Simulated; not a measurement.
# S2TlCo2, r2SCAN: a self-consistent calculation at fixed positions

Program: an electronic-structure code (development build), plane waves with its own PAW datasets. The cell is a slab in vacuum. It was generated, and needn't be a real material.

## Input

Lengths are in Å, energies in eV and positions fractional. Keys for the starting density, mixing and convergence are left out.

```yaml
crystal:
  lattice:
    - [3.850366, 0.0, 0.0]
    - [1.830223, -6.538931, 0.0]
    - [0.0, 0.0, 20.10825858]
  atoms:
    - { symbol: S, position: [0.406336, 0.317149, 0.42271189] }
    - { symbol: S, position: [0.572289, 0.775113, 0.47592265] }
    - { symbol: Tl, position: [0.961447, 0.10081, 0.52194385] }
    - { symbol: Co, position: [0.643584, 0.677521, 0.57728811] }
    - { symbol: Co, position: [0.155811, 0.58953, 0.47550454] }
kpoints:
  mp_grid: { grid: [5, 3, 1], shift: [0.0, 0.5, 0.0] }
magnetization:
  spin_polarized: false
scf:
  occupations: { method: fermi_dirac }
  lower_state_search: "off"
hamiltonian:
  pseudopotentials: { kind: paw }
  xc: r2scan
efield:
  axis: 3
  dipole_correction: true
basis:
  ecutwfc: 500
```

## Result

- Free energy: -23528.7908 eV per cell, -4705.7582 eV per atom (its zero depends on the PAW datasets)
- Energy extrapolated to zero smearing: -23528.6457 eV per cell
- Valence electrons: 59
- k-points at the start of the run: 8
- Spin: not polarised

Electrons near each atom are the smooth valence density's integral over a sphere (radii in Å: S 1.32, Tl 1.40, Co 1.39). The spheres may overlap, only waves up to 11 Å⁻¹ are summed, and the values aren't ionic charges.

| Atom | Electrons |
|---|---|
| S 1 | 5.17 |
| S 2 | 5.43 |
| Tl 3 | 11.16 |
| Co 4 | 16.23 |
| Co 5 | 16.65 |

Long-wave Fourier components of the smooth valence density, as the integral over the cell of the density times exp(-iG·r), in electrons:

| h k l | d, Å | Re | Im |
|---|---|---|---|
| 0 0 1 | 20.108 | -55.3 | 3.31 |
| 0 0 2 | 10.054 | 45.1 | -5.57 |
| 0 0 3 | 6.703 | -31.4 | 5.97 |
| 0 1 0 | 6.539 | -12.6 | 16.3 |
| 0 1 1 | 6.218 | 5.75 | -14.1 |
| 0 1 -1 | 6.218 | 17.3 | -16.0 |
| 0 1 2 | 5.482 | 0.86 | 9.49 |
| 0 1 -2 | 5.482 | -17.9 | 13.7 |
| 0 0 4 | 5.027 | 17.5 | -4.17 |
| 0 1 3 | 4.681 | -5.00 | -2.97 |
| 0 1 -3 | 4.681 | 14.0 | -10.5 |
| 0 0 5 | 4.022 | -6.18 | 0.38 |
| 0 1 4 | 3.985 | 5.48 | -4.47 |
| 0 1 -4 | 3.985 | -6.50 | 7.34 |

This state isn't known to be the ground state. Spin polarisation was switched off, and a magnetic state may lie much lower.
